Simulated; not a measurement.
# CH4, a composed functional: a self-consistent calculation at fixed positions

Program: an electronic-structure code (development build), plane waves with its own PAW datasets. The system is an isolated atom, molecule or cluster in a periodic box.

## Input

Lengths are in Å, energies in eV and positions fractional. Keys for the starting density, mixing and convergence are left out.

```yaml
crystal:
  lattice:
    - [9.749203, 0.0, 0.0]
    - [0.0, 9.542105, 0.0]
    - [0.0, 0.0, 9.516923]
  atoms:
    - { symbol: C, position: [0.516880143, 0.519787578, 0.471571254] }
    - { symbol: H, position: [0.593842202, 0.585027085, 0.416070934] }
    - { symbol: H, position: [0.550282845, 0.414972915, 0.477381305] }
    - { symbol: H, position: [0.53173235, 0.555191823, 0.583929066] }
    - { symbol: H, position: [0.406157798, 0.543786544, 0.44670916] }
kpoints:
  mp_grid: { grid: [1, 1, 1], shift: [0, 0, 0] }
magnetization:
  spin_polarized: false
scf:
  occupations: { method: fermi_dirac }
hamiltonian:
  pseudopotentials: { kind: paw }
  xc:
    exchange: hjs_pbesol
    correlation: pbesol
    exx: { coeff: 0.214, omega: 0.235 }
basis:
  ecutwfc: 420
```

## Result

- Free energy: -311.7487 eV per cell, -62.3497 eV per atom (its zero depends on the PAW datasets)
- Valence electrons: 8
- k-points at the start of the run: 1
- Spin: not polarised

Electrons near each atom are the smooth valence density's integral over a sphere (radii in Å: C 1.06, H 0.66). The spheres may overlap, only waves up to 11 Å⁻¹ are summed, and the values aren't ionic charges.

| Atom | Electrons |
|---|---|
| C 1 | 4.54 |
| H 2 | 0.84 |
| H 3 | 0.91 |
| H 4 | 0.83 |
| H 5 | 0.82 |

Long-wave Fourier components of the smooth valence density, as its integral over the cell times exp(-iG·r), in electrons:

| h k l | d, Å | Re | Im |
|---|---|---|---|
| 1 0 0 | 9.749 | -7.25 | 0.88 |
| 0 1 0 | 9.542 | -7.25 | 1.05 |
| 0 0 1 | 9.517 | -7.23 | -1.13 |
| 1 1 0 | 6.819 | 6.49 | -1.65 |
| 1 -1 0 | 6.819 | 6.67 | 0.16 |
| 1 0 1 | 6.810 | 6.68 | 0.19 |
| 1 0 -1 | 6.810 | 6.46 | -1.74 |
| 0 1 1 | 6.738 | 6.72 | 0.12 |
| 0 1 -1 | 6.738 | 6.40 | -1.90 |
| 1 1 1 | 5.543 | -6.11 | 0.60 |
| 1 1 -1 | 5.543 | -5.71 | 2.25 |
| 1 -1 1 | 5.543 | -6.00 | -1.01 |
| 1 -1 -1 | 5.543 | -6.07 | 0.79 |
| 2 0 0 | 4.875 | 5.39 | -1.49 |

This state isn't known to be the ground state.
